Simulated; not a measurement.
# Hg2Cs4Se4, HSE06: a self-consistent calculation at fixed positions

Program: an electronic-structure code (development build), plane waves with its own PAW datasets. The cell is strained, with displaced atoms. It was generated, and needn't be a real material.

## Input

Lengths are in Å, energies in eV and positions fractional. Keys for the starting density, mixing and convergence are left out.

```yaml
crystal:
  lattice:
    - [8.03306, -0.008556, 0.009975]
    - [-0.010799, 10.139904, 0.011387]
    - [0.005742, 0.005193, 4.631136]
  atoms:
    - { symbol: Hg, position: [0.501824, 0.477619, 0.003338] }
    - { symbol: Hg, position: [0.990702, 0.993862, 0.007257] }
    - { symbol: Cs, position: [0.394196, 0.83127, 0.524904] }
    - { symbol: Cs, position: [0.607694, 0.180041, 0.520937] }
    - { symbol: Cs, position: [0.897056, 0.66623, 0.500965] }
    - { symbol: Cs, position: [0.102677, 0.333823, 0.466583] }
    - { symbol: Se, position: [0.222494, 0.604995, 0.004195] }
    - { symbol: Se, position: [0.781291, 0.407332, 0.018536] }
    - { symbol: Se, position: [0.728464, 0.911407, 0.963419] }
    - { symbol: Se, position: [0.270061, 0.08891, 0.99719] }
kpoints:
  mp_grid: { grid: [2, 1, 3], shift: [0, 0, 0] }
magnetization:
  spin_polarized: false
scf:
  occupations: { method: fermi_dirac }
hamiltonian:
  pseudopotentials: { kind: paw }
  xc: hse06
basis:
  ecutwfc: 420
```

## Result

The hybrid ran on the mesh above. Its free energy and density were then corrected to a 3×2×4 mesh, by adding the change that a PBE run showed between the two meshes.

- Free energy: -72227.3108 eV per cell, -7222.7311 eV per atom (its zero depends on the PAW datasets)
- Valence electrons: 140
- k-points at the start of the run: 4
- Spin: not polarised

Electrons near each atom are the smooth valence density's integral over a sphere (radii in Å: Hg 1.40, Cs 1.40, Se 1.40). The spheres may overlap, only waves up to 11 Å⁻¹ are summed, and the values aren't ionic charges.

| Atom | Electrons |
|---|---|
| Hg 1 | 18.65 |
| Hg 2 | 18.79 |
| Cs 3 | 6.70 |
| Cs 4 | 6.71 |
| Cs 5 | 6.71 |
| Cs 6 | 6.71 |
| Se 7 | 14.98 |
| Se 8 | 15.12 |
| Se 9 | 15.20 |
| Se 10 | 15.06 |

Long-wave Fourier components of the smooth valence density, as its integral over the cell times exp(-iG·r), in electrons:

| h k l | d, Å | Re | Im |
|---|---|---|---|
| 0 1 0 | 10.140 | 0.59 | -1.22 |
| 1 0 0 | 8.033 | 1.82 | 1.23 |
| 1 -1 0 | 6.303 | 15.4 | -3.16 |
| 1 1 0 | 6.290 | 19.0 | 3.16 |
| 0 2 0 | 5.070 | 41.3 | 5.62 |
| 0 0 1 | 4.631 | 64.4 | 0.77 |
| 1 -2 0 | 4.292 | 39.1 | 6.02 |
| 1 2 0 | 4.283 | -36.6 | -0.86 |
| 0 1 1 | 4.216 | -1.79 | 4.19 |
| 0 1 -1 | 4.209 | 4.38 | -5.88 |
| 2 0 0 | 4.016 | -14.4 | 1.76 |
| 1 0 1 | 4.016 | -0.83 | -2.47 |
| 1 0 -1 | 4.008 | 3.23 | 3.37 |
| 2 -1 0 | 3.737 | 4.61 | 3.67 |

This state isn't known to be the ground state.
